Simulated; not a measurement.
# WVBa2O6, PBE: a self-consistent calculation at fixed positions

Program: an electronic-structure code (development build), plane waves with its own PAW datasets. The cell is a known structure type with other elements put in, then strained and with its atoms displaced. It was generated, and needn't be a real material.

## Input

Lengths are in Å, energies in eV and positions fractional. Keys for the starting density, mixing and convergence are left out.

```yaml
crystal:
  lattice:
    - [-0.010817, 4.172873, 3.956852]
    - [3.995134, -0.046582, 3.992617]
    - [3.940242, 4.153745, 0.008311]
  atoms:
    - { symbol: W, position: [0.992727, 0.012746, 0.99346] }
    - { symbol: V, position: [0.493247, 0.492619, 0.507993] }
    - { symbol: Ba, position: [0.247651, 0.254244, 0.253762] }
    - { symbol: Ba, position: [0.758425, 0.76465, 0.74128] }
    - { symbol: O, position: [0.781064, 0.210275, 0.237726] }
    - { symbol: O, position: [0.231702, 0.767682, 0.230069] }
    - { symbol: O, position: [0.249178, 0.756936, 0.763838] }
    - { symbol: O, position: [0.765489, 0.226425, 0.785252] }
    - { symbol: O, position: [0.235966, 0.220461, 0.777955] }
    - { symbol: O, position: [0.740442, 0.783478, 0.239345] }
kpoints:
  mp_grid: { grid: [4, 4, 4], shift: [0.5, 0.0, 0.5] }
magnetization:
  spin_polarized: false
scf:
  occupations: { method: fermi_dirac }
  lower_state_search: "off"
hamiltonian:
  pseudopotentials: { kind: paw }
  xc: pbe
basis:
  ecutwfc: 420
```

## Result

- Free energy: -28609.5546 eV per cell, -2860.9555 eV per atom (its zero depends on the PAW datasets)
- Energy extrapolated to zero smearing: -28609.4435 eV per cell
- Valence electrons: 83
- k-points at the start of the run: 32
- Spin: not polarised

Electrons near each atom are the smooth valence density's integral over a sphere (radii in Å: W 1.40, V 1.40, Ba 1.40, O 0.95). The spheres may overlap, only waves up to 11 Å⁻¹ are summed, and the values aren't ionic charges.

| Atom | Electrons |
|---|---|
| W 1 | 14.38 |
| V 2 | 12.14 |
| Ba 3 | 7.43 |
| Ba 4 | 7.43 |
| O 5 | 5.87 |
| O 6 | 5.71 |
| O 7 | 5.75 |
| O 8 | 5.81 |
| O 9 | 5.85 |
| O 10 | 5.76 |

Long-wave Fourier components of the smooth valence density, as its integral over the cell times exp(-iG·r), in electrons:

| h k l | d, Å | Re | Im |
|---|---|---|---|
| 0 1 0 | 4.717 | 5.26 | -1.03 |
| 1 0 0 | 4.661 | 2.53 | -0.11 |
| 1 1 1 | 4.647 | 3.39 | -0.31 |
| 0 0 1 | 4.632 | 3.30 | 0.71 |
| 1 0 1 | 4.186 | 19.2 | 0.35 |
| 0 1 1 | 3.973 | 19.1 | -1.92 |
| 1 1 0 | 3.970 | 19.1 | 1.12 |
| 1 -1 0 | 2.905 | 13.1 | 3.66 |
| 0 1 -1 | 2.890 | 13.2 | -0.51 |
| 2 1 1 | 2.871 | 12.6 | -0.91 |
| 1 1 2 | 2.859 | 12.9 | 0.11 |
| 1 2 1 | 2.824 | 12.7 | -1.44 |
| 1 0 -1 | 2.793 | 12.1 | 0.73 |
| 1 -1 1 | 2.518 | -1.21 | 1.40 |

This state isn't known to be the ground state.
